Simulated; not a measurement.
# C2HgN2S2Cd, PBE with spin-orbit coupling: a self-consistent calculation at fixed positions

Program: an electronic-structure code (development build), plane waves with its own PAW datasets. The cell is a crystal's, with a point defect. It was generated, and needn't be a real material.

## Input

Lengths are in Å, energies in eV and positions fractional. Keys for the starting density, mixing and convergence are left out.

```yaml
crystal:
  lattice:
    - [0.032107, 4.286873, 0.094862]
    - [5.645838, -2.100233, 0.010325]
    - [0.548394, -0.145679, -6.758672]
  atoms:
    - { symbol: C, position: [0.262924, 0.51938, 0.768542] }
    - { symbol: C, position: [0.738109, 0.483639, 0.219862] }
    - { symbol: Hg, position: [0.018887, 0.997886, 0.006569] }
    - { symbol: "N", position: [0.357247, 0.715192, 0.841525] }
    - { symbol: "N", position: [0.642304, 0.301817, 0.167262] }
    - { symbol: S, position: [0.130312, 0.255389, 0.680694] }
    - { symbol: S, position: [0.881352, 0.745198, 0.326491] }
    - { symbol: Cd, position: [0.744302, 0.544459, 0.872758] }
kpoints:
  mp_grid: { grid: [5, 3, 3], shift: [0.0, 0.0, 0.5] }
magnetization:
  noncollinear: true
  spin_orbit: true
scf:
  occupations: { method: gaussian, width: 0.2739 }
hamiltonian:
  pseudopotentials: { kind: paw_fr }
  xc: pbe
basis:
  ecutwfc: 420
```

## Result

- Free energy: -25179.1838 eV per cell, -3147.3980 eV per atom (its zero depends on the PAW datasets)
- Energy extrapolated to zero smearing: -25179.1581 eV per cell
- Valence electrons: 70
- k-points at the start of the run: 23
- Spin: spinor wavefunctions, with every site's spin moment under 0.01 μB

Electrons near each atom are the smooth valence density's integral over a sphere (radii in Å: C 1.06, Hg 1.40, N 1.02, S 1.32, Cd 1.40). The spheres may overlap, only waves up to 11 Å⁻¹ are summed, and the values aren't ionic charges.

| Atom | Electrons |
|---|---|
| C 1 | 4.77 |
| C 2 | 5.06 |
| Hg 3 | 18.62 |
| N 4 | 5.16 |
| N 5 | 5.45 |
| S 6 | 5.63 |
| S 7 | 5.57 |
| Cd 8 | 18.94 |

Long-wave Fourier components of the smooth valence density, as its integral over the cell times exp(-iG·r), in electrons:

| h k l | d, Å | Re | Im |
|---|---|---|---|
| 0 0 1 | 6.759 | 32.0 | 12.3 |
| 0 1 0 | 5.647 | -8.86 | 5.38 |
| 0 1 1 | 4.494 | -0.22 | -8.15 |
| 0 1 -1 | 4.189 | 6.52 | 14.6 |
| 1 0 0 | 4.030 | 14.2 | 13.7 |
| 1 -1 0 | 3.981 | 19.8 | -17.2 |
| 1 -1 -1 | 3.534 | 17.5 | -14.4 |
| 1 0 -1 | 3.486 | 5.57 | 9.58 |
| 1 0 1 | 3.437 | 12.4 | 7.61 |
| 0 0 2 | 3.380 | 1.35 | 13.4 |
| 1 -1 1 | 3.335 | 8.39 | -8.69 |
| 0 1 2 | 2.995 | 4.20 | -12.8 |
| 1 1 0 | 2.854 | 12.0 | -13.9 |
| 0 2 0 | 2.824 | 16.6 | -5.90 |

This state isn't known to be the ground state.
